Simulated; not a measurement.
# LaO6N3, PBE0: a self-consistent calculation at fixed positions

Program: an electronic-structure code (development build), plane waves with its own PAW datasets. The cell is strained, with displaced atoms. It was generated, and needn't be a real material.

## Input

Lengths are in Å, energies in eV and positions fractional. Keys for the starting density, mixing and convergence are left out.

```yaml
crystal:
  lattice:
    - [5.505275, 3.128003, 1.510223]
    - [-5.48515, 3.179487, 1.316276]
    - [0.054649, -6.317103, 1.434844]
  atoms:
    - { symbol: La, position: [0.268424, 0.25935, 0.281472] }
    - { symbol: O, position: [0.550843, 0.146151, 0.143197] }
    - { symbol: O, position: [0.131434, 0.546919, 0.158984] }
    - { symbol: O, position: [0.162472, 0.146858, 0.545796] }
    - { symbol: O, position: [0.590155, 0.859076, 0.860196] }
    - { symbol: O, position: [0.852867, 0.621929, 0.883846] }
    - { symbol: O, position: [0.871969, 0.882976, 0.623567] }
    - { symbol: "N", position: [0.411133, 0.867287, 0.886656] }
    - { symbol: "N", position: [0.903498, 0.450329, 0.910896] }
    - { symbol: "N", position: [0.878369, 0.896991, 0.436541] }
kpoints:
  mp_grid: { grid: [3, 3, 3], shift: [0, 0, 0] }
magnetization:
  spin_polarized: false
scf:
  occupations: { method: fermi_dirac }
hamiltonian:
  pseudopotentials: { kind: paw }
  xc: pbe0
basis:
  ecutwfc: 420
```

## Result

The hybrid ran on the mesh above. Its free energy and density were then corrected to a 5×5×5 mesh, by adding the change that a PBE run showed between the two meshes.

- Free energy: -10801.3115 eV per cell, -1080.1312 eV per atom (its zero depends on the PAW datasets)
- Valence electrons: 62
- k-points at the start of the run: 14
- Spin: not polarised

Electrons near each atom are the smooth valence density's integral over a sphere (radii in Å: La 1.40, O 0.95, N 1.02). The spheres may overlap, only waves up to 11 Å⁻¹ are summed, and the values aren't ionic charges.

| Atom | Electrons |
|---|---|
| La 1 | 7.99 |
| O 2 | 6.00 |
| O 3 | 5.97 |
| O 4 | 5.80 |
| O 5 | 5.98 |
| O 6 | 5.85 |
| O 7 | 5.93 |
| N 8 | 5.97 |
| N 9 | 5.71 |
| N 10 | 5.53 |

Long-wave Fourier components of the smooth valence density, as its integral over the cell times exp(-iG·r), in electrons:

| h k l | d, Å | Re | Im |
|---|---|---|---|
| 0 1 -1 | 5.496 | 5.05 | 1.31 |
| 1 -1 0 | 5.492 | 5.21 | -0.47 |
| 1 0 -1 | 5.452 | 4.96 | 2.62 |
| 1 0 0 | 3.926 | 5.32 | 1.12 |
| 0 0 1 | 3.891 | 5.69 | 1.57 |
| 0 1 0 | 3.843 | 5.98 | 2.42 |
| 1 -1 1 | 3.230 | -21.3 | -0.04 |
| 1 -2 1 | 3.180 | -11.0 | 1.78 |
| 1 1 -1 | 3.160 | -19.6 | -2.30 |
| 1 1 -2 | 3.157 | -11.7 | 2.02 |
| 2 -1 -1 | 3.155 | -6.92 | -4.29 |
| 1 -1 -1 | 3.122 | -19.2 | -2.22 |
| 2 -1 0 | 2.791 | 11.4 | -3.80 |
| 0 1 -2 | 2.767 | 11.7 | 4.06 |

This state isn't known to be the ground state.
